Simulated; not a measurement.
# Au, BLYP: a self-consistent calculation at fixed positions

Program: an electronic-structure code (development build), plane waves with its own PAW datasets. The cell matches entry 9013037 of the Crystallography Open Database, at 0.977 times its volume per atom.

## Input

Lengths are in Å, energies in eV and positions fractional. Keys for the starting density, mixing and convergence are left out.

```yaml
crystal:
  lattice:
    - [0.0, 2.03260757, 2.03260757]
    - [2.03260757, 0.0, 2.03260757]
    - [2.03260757, 2.03260757, 0.0]
  atoms:
    - { symbol: Au, position: [0.0, 0.0, 0.0] }
kpoints:
  mp_grid: { grid: [8, 8, 8], shift: [0.0, 0.0, 0.0] }
magnetization:
  spin_polarized: false
scf:
  occupations: { method: fermi_dirac, width: 0.0159 }
  lower_state_search: "off"
hamiltonian:
  pseudopotentials: { kind: paw }
  xc: blyp
basis:
  ecutwfc: 420
```

## Result

- Free energy: -13175.8039 eV per cell, -13175.8039 eV per atom (its zero depends on the PAW datasets)
- Energy extrapolated to zero smearing: -13175.8033 eV per cell
- Valence electrons: 19
- k-points at the start of the run: 29
- Spin: not polarised

Electrons near each atom are the smooth valence density's integral over a sphere (radii in Å: Au 1.40). The spheres may overlap, only waves up to 11 Å⁻¹ are summed, and the values aren't ionic charges.

| Atom | Electrons |
|---|---|
| Au 1 | 17.92 |

Long-wave Fourier components of the smooth valence density, as its integral over the cell times exp(-iG·r), in electrons:

| h k l | d, Å | Re | Im |
|---|---|---|---|
| 0 0 1 | 2.347 | 8.98 | 0.00 |
| 0 1 0 | 2.347 | 8.98 | 0.00 |
| 1 0 0 | 2.347 | 8.98 | 0.00 |
| 1 1 1 | 2.347 | 8.98 | 0.00 |
| 0 1 1 | 2.033 | 7.27 | 0.00 |
| 1 0 1 | 2.033 | 7.27 | 0.00 |
| 1 1 0 | 2.033 | 7.27 | 0.00 |
| 0 1 -1 | 1.437 | 3.34 | 0.00 |
| 1 0 -1 | 1.437 | 3.34 | 0.00 |
| 1 1 2 | 1.437 | 3.34 | 0.00 |
| 1 2 1 | 1.437 | 3.34 | 0.00 |
| 1 -1 0 | 1.437 | 3.34 | 0.00 |
| 2 1 1 | 1.437 | 3.34 | 0.00 |
| 0 1 2 | 1.226 | 1.87 | 0.00 |

This state isn't known to be the ground state.
